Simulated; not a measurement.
# Te10Hf2, revPBE with spin-orbit coupling: a self-consistent calculation at fixed positions

Program: an electronic-structure code (development build), plane waves with its own PAW datasets. The cell is strained, with displaced atoms. It was generated, and needn't be a real material.

## Input

Lengths are in Å, energies in eV and positions fractional. Keys for the starting density, mixing and convergence are left out.

```yaml
crystal:
  lattice:
    - [3.839766, 0.050458, 0.068302]
    - [1.827888, -7.13618, -0.174211]
    - [-0.235962, -0.394813, -13.547698]
  atoms:
    - { symbol: Te, position: [0.67854, 0.704314, 0.748579] }
    - { symbol: Te, position: [0.354586, 0.305941, 0.256606] }
    - { symbol: Te, position: [0.218874, 0.601569, 0.564752] }
    - { symbol: Te, position: [0.820669, 0.396448, 0.082664] }
    - { symbol: Te, position: [0.788446, 0.435063, 0.429753] }
    - { symbol: Te, position: [0.199452, 0.568424, 0.93513] }
    - { symbol: Hf, position: [0.309391, 0.353998, 0.757675] }
    - { symbol: Hf, position: [0.63196, 0.62115, 0.25034] }
    - { symbol: Te, position: [0.922779, 0.139308, 0.850546] }
    - { symbol: Te, position: [0.075116, 0.839162, 0.34461] }
    - { symbol: Te, position: [0.068961, 0.869818, 0.14813] }
    - { symbol: Te, position: [0.951991, 0.123482, 0.657914] }
kpoints:
  mp_grid: { grid: [5, 3, 2], shift: [0.0, 0.5, 0.5] }
magnetization:
  noncollinear: true
  spin_orbit: true
scf:
  occupations: { method: cold, width: 0.0918 }
hamiltonian:
  pseudopotentials: { kind: paw_fr }
  xc: revpbe
basis:
  ecutwfc: 420
```

## Result

- Free energy: -101390.4936 eV per cell, -8449.2078 eV per atom (its zero depends on the PAW datasets)
- Energy extrapolated to zero smearing: -101390.4935 eV per cell
- Valence electrons: 212
- k-points at the start of the run: 15
- Spin: spinor wavefunctions, with every site's spin moment under 0.01 μB

Electrons near each atom are the smooth valence density's integral over a sphere (radii in Å: Te 1.40, Hf 1.40). The spheres may overlap, only waves up to 11 Å⁻¹ are summed, and the values aren't ionic charges.

| Atom | Electrons |
|---|---|
| Te 1 | 14.05 |
| Te 2 | 14.16 |
| Te 3 | 14.05 |
| Te 4 | 14.09 |
| Te 5 | 14.14 |
| Te 6 | 14.06 |
| Hf 7 | 24.02 |
| Hf 8 | 24.17 |
| Te 9 | 14.30 |
| Te 10 | 14.23 |
| Te 11 | 14.20 |
| Te 12 | 14.20 |

Long-wave Fourier components of the smooth valence density, as its integral over the cell times exp(-iG·r), in electrons:

| h k l | d, Å | Re | Im |
|---|---|---|---|
| 0 0 1 | 13.524 | 1.08 | -1.85 |
| 0 1 0 | 7.151 | -53.0 | -0.45 |
| 0 0 2 | 6.762 | -59.2 | 2.15 |
| 0 1 1 | 6.477 | 32.5 | 0.24 |
| 0 1 -1 | 6.176 | -29.1 | -13.3 |
| 0 1 2 | 5.061 | 0.06 | -2.15 |
| 0 1 -2 | 4.778 | -3.29 | 8.92 |
| 0 0 3 | 4.508 | -2.98 | -1.82 |
| 0 1 3 | 3.917 | -18.4 | 1.14 |
| 1 0 0 | 3.729 | 21.1 | -4.41 |
| 0 1 -3 | 3.718 | 23.5 | 6.17 |
| 1 1 0 | 3.684 | 24.9 | -1.14 |
| 1 0 -1 | 3.640 | -13.7 | -7.40 |
| 0 2 0 | 3.575 | -8.17 | -0.71 |

This state isn't known to be the ground state.
